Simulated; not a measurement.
# Co2O4, r2SCAN: a self-consistent calculation at fixed positions

Program: an electronic-structure code (development build), plane waves with its own PAW datasets. The cell is a known structure type with other elements put in, at an estimated volume. It was generated, and needn't be a real material.

## Input

Lengths are in Å, energies in eV and positions fractional. Keys for the starting density, mixing and convergence are left out.

```yaml
crystal:
  lattice:
    - [4.47663881, 0.0, 0.0]
    - [0.0, 4.47663881, 0.0]
    - [0.0, 0.0, 2.94272602]
  atoms:
    - { symbol: Co, position: [0.0, 0.0, 0.0], spin: 5.0 }
    - { symbol: Co, position: [0.5, 0.5, 0.5], spin: 5.0 }
    - { symbol: O, position: [0.304, 0.304, 0.0] }
    - { symbol: O, position: [0.696, 0.696, 0.0] }
    - { symbol: O, position: [0.804, 0.196, 0.5] }
    - { symbol: O, position: [0.196, 0.804, 0.5] }
kpoints:
  mp_grid: { grid: [4, 4, 6], shift: [0.0, 0.0, 0.0] }
magnetization:
  spin_polarized: true
scf:
  occupations: { method: fermi_dirac }
hamiltonian:
  pseudopotentials: { kind: paw }
  xc: r2scan
basis:
  ecutwfc: 500
```

## Result

- Free energy: -12532.9750 eV per cell, -2088.8292 eV per atom (its zero depends on the PAW datasets)
- Energy extrapolated to zero smearing: -12532.9393 eV per cell
- Valence electrons: 58
- k-points at the start of the run: 24
- Spin: collinear
- Total spin moment of the cell: about 2.2 μB

Electrons near each atom are the smooth valence density's integral over a sphere (radii in Å: Co 1.39, O 0.95). The spheres may overlap, only waves up to 11 Å⁻¹ are summed, and the values aren't ionic charges. The spin moments are the program's own, from other spheres that don't overlap.

| Atom | Electrons | Spin moment, μB |
|---|---|---|
| Co 1 | 17.49 | 0.63 |
| Co 2 | 17.49 | 0.63 |
| O 3 | 5.60 | 0.21 |
| O 4 | 5.60 | 0.21 |
| O 5 | 5.60 | 0.21 |
| O 6 | 5.60 | 0.21 |

Long-wave Fourier components of the smooth valence density, as the integral over the cell of the density times exp(-iG·r), in electrons:

| h k l | d, Å | Re | Im |
|---|---|---|---|
| 1 1 0 | 3.166 | 27.2 | 0.00 |
| 1 -1 0 | 3.166 | 27.2 | 0.00 |
| 0 1 1 | 2.459 | 17.1 | 0.00 |
| 0 1 -1 | 2.459 | 17.1 | 0.00 |
| 1 0 1 | 2.459 | 17.1 | 0.00 |
| 1 0 -1 | 2.459 | 17.1 | 0.00 |
| 0 2 0 | 2.238 | 10.2 | 0.00 |
| 2 0 0 | 2.238 | 10.2 | 0.00 |
| 1 1 1 | 2.155 | -11.6 | 0.00 |
| 1 1 -1 | 2.155 | -11.6 | 0.00 |
| 1 -1 1 | 2.155 | 11.6 | 0.00 |
| 1 -1 -1 | 2.155 | 11.6 | 0.00 |
| 1 2 0 | 2.002 | 7.11 | 0.00 |
| 1 -2 0 | 2.002 | -7.11 | 0.00 |

This state isn't known to be the ground state.
